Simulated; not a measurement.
# TiS, a composed functional: a self-consistent calculation at fixed positions

Program: an electronic-structure code (development build), plane waves with its own PAW datasets. The cell is a known structure type with other elements put in, at an estimated volume. It was generated, and needn't be a real material.

## Input

Lengths are in Å, energies in eV and positions fractional. Keys for the starting density, mixing and convergence are left out.

```yaml
crystal:
  lattice:
    - [0.0, 2.54363, 2.54363]
    - [2.54363, 0.0, 2.54363]
    - [2.54363, 2.54363, 0.0]
  atoms:
    - { symbol: Ti, position: [0.0, 0.0, 0.0], spin: 1.0 }
    - { symbol: S, position: [0.5, 0.5, 0.5] }
kpoints:
  mp_grid: { grid: [6, 6, 6], shift: [0, 0, 0] }
magnetization:
  spin_polarized: true
scf:
  occupations: { method: fermi_dirac }
hamiltonian:
  pseudopotentials: { kind: paw }
  xc:
    exchange: pbe
    correlation: pbe
    exx: { coeff: 0.121, omega: 0.153 }
basis:
  ecutwfc: 420
```

## Result

- Free energy: -3403.9711 eV per cell, -1701.9855 eV per atom (its zero depends on the PAW datasets)
- Energy extrapolated to zero smearing: -3403.9407 eV per cell
- Valence electrons: 18
- k-points at the start of the run: 16
- Spin: collinear
- Total spin moment of the cell: about 1.0 μB

Electrons near each atom are the smooth valence density's integral over a sphere (radii in Å: Ti 1.40, S 1.32). The spheres may overlap, only waves up to 11 Å⁻¹ are summed, and the values aren't ionic charges. The spin moments are the program's own, from other spheres that don't overlap.

| Atom | Electrons | Spin moment, μB |
|---|---|---|
| Ti 1 | 10.87 | 0.75 |
| S 2 | 5.57 | 0.01 |

Long-wave Fourier components of the smooth valence density, as the integral over the cell of the density times exp(-iG·r), in electrons:

| h k l | d, Å | Re | Im |
|---|---|---|---|
| 0 0 1 | 2.937 | 4.61 | 0.00 |
| 0 1 0 | 2.937 | 4.61 | 0.00 |
| 1 0 0 | 2.937 | 4.61 | 0.00 |
| 1 1 1 | 2.937 | 4.61 | 0.00 |
| 0 1 1 | 2.544 | 8.15 | 0.00 |
| 1 0 1 | 2.544 | 8.15 | 0.00 |
| 1 1 0 | 2.544 | 8.15 | 0.00 |
| 0 1 -1 | 1.799 | 4.61 | 0.00 |
| 1 0 -1 | 1.799 | 4.61 | 0.00 |
| 1 1 2 | 1.799 | 4.61 | 0.00 |
| 1 -1 0 | 1.799 | 4.61 | 0.00 |
| 1 2 1 | 1.799 | 4.61 | 0.00 |
| 2 1 1 | 1.799 | 4.61 | 0.00 |
| 0 1 2 | 1.534 | 3.18 | 0.00 |

This state isn't known to be the ground state. A hybrid can settle in a wrong state on a partly filled d or f shell, so these values are doubtful.
